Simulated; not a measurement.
# N2Cu6Rh2YSi2, PBE: a self-consistent calculation at fixed positions

Program: an electronic-structure code (development build), plane waves with its own PAW datasets. The cell is a stack of two films. It was generated, and needn't be a real material.

## Input

Lengths are in Å, energies in eV and positions fractional. Keys for the starting density, mixing and convergence are left out.

```yaml
crystal:
  lattice:
    - [3.763247, -0.005534, -0.007317]
    - [-0.005534, 3.773648, 0.014448]
    - [-0.02436, 0.048098, 12.676404]
  atoms:
    - { symbol: "N", position: [0.177846, 0.324217, 0.073505] }
    - { symbol: "N", position: [0.16321, 0.335644, 0.346496] }
    - { symbol: Cu, position: [0.171993, 0.840839, 0.068426] }
    - { symbol: Cu, position: [0.172351, 0.820969, 0.347527] }
    - { symbol: Cu, position: [0.18842, 0.337089, 0.210962] }
    - { symbol: Cu, position: [0.191624, 0.304247, 0.484995] }
    - { symbol: Cu, position: [0.668181, 0.32404, 0.073484] }
    - { symbol: Cu, position: [0.665428, 0.320294, 0.342321] }
    - { symbol: Rh, position: [0.353402, 0.09175, 0.630381] }
    - { symbol: Rh, position: [0.857958, 0.588713, 0.630854] }
    - { symbol: "Y", position: [0.861328, 0.103961, 0.831065] }
    - { symbol: Si, position: [0.365175, 0.589648, 0.931038] }
    - { symbol: Si, position: [0.368632, 0.588685, 0.727306] }
kpoints:
  mp_grid: { grid: [5, 5, 2], shift: [0.5, 0.0, 0.0] }
magnetization:
  spin_polarized: false
scf:
  occupations: { method: cold, width: 0.0127 }
  lower_state_search: "off"
hamiltonian:
  pseudopotentials: { kind: paw }
  xc: pbe
basis:
  ecutwfc: 420
```

## Result

- Free energy: -58441.0246 eV per cell, -4495.4634 eV per atom (its zero depends on the PAW datasets)
- Energy extrapolated to zero smearing: -58441.0245 eV per cell
- Valence electrons: 177
- k-points at the start of the run: 26
- Spin: not polarised

Electrons near each atom are the smooth valence density's integral over a sphere (radii in Å: N 1.02, Cu 1.40, Rh 1.40, Y 1.40, Si 1.40). The spheres may overlap, only waves up to 11 Å⁻¹ are summed, and the values aren't ionic charges.

| Atom | Electrons |
|---|---|
| N 1 | 5.24 |
| N 2 | 5.42 |
| Cu 3 | 19.40 |
| Cu 4 | 19.19 |
| Cu 5 | 19.96 |
| Cu 6 | 19.59 |
| Cu 7 | 19.28 |
| Cu 8 | 19.19 |
| Rh 9 | 16.88 |
| Rh 10 | 16.63 |
| Y 11 | 8.99 |
| Si 12 | 3.70 |
| Si 13 | 4.43 |

Long-wave Fourier components of the smooth valence density, as its integral over the cell times exp(-iG·r), in electrons:

| h k l | d, Å | Re | Im |
|---|---|---|---|
| 0 0 1 | 12.676 | -14.3 | -34.4 |
| 0 0 2 | 6.338 | 4.28 | -20.2 |
| 0 0 3 | 4.225 | 32.4 | -19.8 |
| 0 1 0 | 3.774 | -13.7 | -38.5 |
| 1 0 0 | 3.763 | 16.5 | -34.5 |
| 0 1 1 | 3.624 | -11.8 | 21.1 |
| 1 0 -1 | 3.611 | 18.7 | 17.0 |
| 0 1 -1 | 3.609 | 22.7 | -4.34 |
| 1 0 1 | 3.604 | -24.6 | 6.24 |
| 0 1 2 | 3.253 | -0.83 | 4.35 |
| 1 0 -2 | 3.241 | 5.73 | -7.29 |
| 0 1 -2 | 3.232 | 3.46 | -5.99 |
| 1 0 2 | 3.230 | -6.36 | -4.43 |
| 0 0 4 | 3.169 | -33.1 | -36.9 |

This state isn't known to be the ground state.
